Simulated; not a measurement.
# Pd4Pu4, PBE +U: a self-consistent calculation at fixed positions

Program: an electronic-structure code (development build), plane waves with its own PAW datasets. The cell matches entry 2106669 of the Crystallography Open Database, at 1.029 times its volume per atom.

## Input

Lengths are in Å, energies in eV and positions fractional. Keys for the starting density, mixing and convergence are left out.

```yaml
crystal:
  lattice:
    - [7.10260779, 0.0, 0.0]
    - [0.0, 4.59307354, 0.0]
    - [0.0, 0.0, 5.71660999]
  atoms:
    - { symbol: Pd, position: [0.0447, 0.25, 0.651], spin: 1.0 }
    - { symbol: Pd, position: [0.4553, 0.75, 0.151], spin: 1.0 }
    - { symbol: Pd, position: [0.5447, 0.25, 0.849], spin: 1.0 }
    - { symbol: Pd, position: [0.9553, 0.75, 0.349], spin: 1.0 }
    - { symbol: Pu, position: [0.1795, 0.25, 0.1413], spin: 5.0 }
    - { symbol: Pu, position: [0.3205, 0.75, 0.6413], spin: 5.0 }
    - { symbol: Pu, position: [0.6795, 0.25, 0.3587], spin: 5.0 }
    - { symbol: Pu, position: [0.8205, 0.75, 0.8587], spin: 5.0 }
kpoints:
  mp_grid: { grid: [3, 4, 3], shift: [0.0, 0.0, 0.5] }
magnetization:
  spin_polarized: true
scf:
  occupations: { method: fermi_dirac, width: 0.0368 }
hamiltonian:
  pseudopotentials: { kind: paw }
  xc: pbe
  hubbard:
    projectors: all-electron-ortho-atomic
    sites:
      - { species: Pd, l: d, u: 2.09, j: 0.51 }
      - { species: Pu, l: f, u: 6.38, j: 0.47 }
basis:
  ecutwfc: 420
```

## Result

- Free energy: -88176.8436 eV per cell, -11022.1055 eV per atom (its zero depends on the PAW datasets)
- Energy extrapolated to zero smearing: -88176.8343 eV per cell
- Valence electrons: 136
- k-points at the start of the run: 12
- Spin: collinear
- Total spin moment of the cell: about 21.3 μB

Electrons near each atom are the smooth valence density's integral over a sphere (radii in Å: Pd 1.40, Pu 1.40). The spheres may overlap, only waves up to 11 Å⁻¹ are summed, and the values aren't ionic charges. The spin moments are the program's own, from other spheres that don't overlap.

| Atom | Electrons | Spin moment, μB |
|---|---|---|
| Pd 1 | 17.43 | -0.01 |
| Pd 2 | 17.43 | -0.01 |
| Pd 3 | 17.43 | -0.01 |
| Pd 4 | 17.43 | -0.01 |
| Pu 5 | 13.19 | 4.87 |
| Pu 6 | 13.19 | 4.87 |
| Pu 7 | 13.19 | 4.87 |
| Pu 8 | 13.19 | 4.87 |

Long-wave Fourier components of the smooth valence density, as the integral over the cell of the density times exp(-iG·r), in electrons:

| h k l | d, Å | Re | Im |
|---|---|---|---|
| 1 0 1 | 4.453 | -21.1 | 0.00 |
| 1 0 -1 | 4.453 | -21.1 | 0.00 |
| 0 1 1 | 3.580 | 14.9 | 0.00 |
| 0 1 -1 | 3.580 | -14.9 | 0.00 |
| 2 0 0 | 3.551 | 21.8 | 0.00 |
| 1 1 1 | 3.197 | -10.4 | 0.00 |
| 1 1 -1 | 3.197 | -10.4 | 0.00 |
| 1 -1 1 | 3.197 | 10.4 | 0.00 |
| 1 -1 -1 | 3.197 | 10.4 | 0.00 |
| 2 0 1 | 3.017 | 2.43 | 0.00 |
| 2 0 -1 | 3.017 | -2.43 | 0.00 |
| 0 0 2 | 2.858 | -20.2 | 0.00 |
| 2 1 0 | 2.809 | -44.6 | 0.00 |
| 2 -1 0 | 2.809 | 44.6 | 0.00 |

This state isn't known to be the ground state. An open f shell has many self-consistent states, and a run often ends in a higher one.
